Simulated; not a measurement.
# C2OF5, RPBE: a self-consistent calculation at fixed positions

Program: an electronic-structure code (development build), plane waves with its own PAW datasets. The system is an isolated atom, molecule or cluster in a periodic box.

## Input

Lengths are in Å, energies in eV and positions fractional. Keys for the starting density, mixing and convergence are left out.

```yaml
crystal:
  lattice:
    - [11.494988, 0.0, 0.0]
    - [0.0, 12.029905, 0.0]
    - [0.0, 0.0, 10.539068]
  atoms:
    - { symbol: C, position: [0.568000959, 0.508965536, 0.489511288], spin: 1.0 }
    - { symbol: C, position: [0.439316039, 0.530859711, 0.508566017] }
    - { symbol: O, position: [0.394363966, 0.459921916, 0.602464614] }
    - { symbol: F, position: [0.583505793, 0.410520958, 0.431041645] }
    - { symbol: F, position: [0.615909021, 0.587545806, 0.416997805] }
    - { symbol: F, position: [0.428567453, 0.636438628, 0.546984271] }
    - { symbol: F, position: [0.384090979, 0.520102058, 0.397535386] }
    - { symbol: F, position: [0.395860166, 0.363561372, 0.557422278] }
kpoints:
  mp_grid: { grid: [1, 1, 1], shift: [0.0, 0.0, 0.0] }
magnetization:
  spin_polarized: true
scf:
  occupations: { method: fermi_dirac, width: 0.0275 }
hamiltonian:
  pseudopotentials: { kind: paw }
  xc: rpbe
basis:
  ecutwfc: 420
```

## Result

- Free energy: -5116.2645 eV per cell, -639.5331 eV per atom (its zero depends on the PAW datasets)
- Energy extrapolated to zero smearing: -5116.2645 eV per cell
- Valence electrons: 49
- k-points at the start of the run: 1
- Spin: collinear
- Total spin moment of the cell: about 1.0 μB

Electrons near each atom are the smooth valence density's integral over a sphere (radii in Å: C 1.06, O 0.95, F 0.96). The spheres may overlap, only waves up to 11 Å⁻¹ are summed, and the values aren't ionic charges. The spin moments are the program's own, from other spheres that don't overlap.

| Atom | Electrons | Spin moment, μB |
|---|---|---|
| C 1 | 5.06 | 0.26 |
| C 2 | 5.65 | 0.02 |
| O 3 | 6.20 | 0.00 |
| F 4 | 6.83 | 0.07 |
| F 5 | 6.84 | 0.07 |
| F 6 | 6.86 | 0.00 |
| F 7 | 6.86 | 0.02 |
| F 8 | 7.02 | 0.00 |

Long-wave Fourier components of the smooth valence density, as its integral over the cell times exp(-iG·r), in electrons:

| h k l | d, Å | Re | Im |
|---|---|---|---|
| 0 1 0 | 12.030 | -40.7 | 0.29 |
| 1 0 0 | 11.495 | -39.4 | -7.16 |
| 0 0 1 | 10.539 | -42.7 | -2.56 |
| 1 1 0 | 8.311 | 31.1 | 5.19 |
| 1 -1 0 | 8.311 | 34.2 | 6.02 |
| 0 1 1 | 7.927 | 37.1 | 2.82 |
| 0 1 -1 | 7.927 | 33.3 | -3.52 |
| 1 0 1 | 7.768 | 40.0 | 7.55 |
| 1 0 -1 | 7.768 | 28.9 | 4.21 |
| 1 1 1 | 6.526 | -32.3 | -7.00 |
| 1 1 -1 | 6.526 | -22.0 | -0.86 |
| 1 -1 1 | 6.526 | -32.6 | -6.25 |
| 1 -1 -1 | 6.526 | -26.6 | -3.55 |
| 0 2 0 | 6.015 | 21.3 | -0.56 |

This state isn't known to be the ground state.
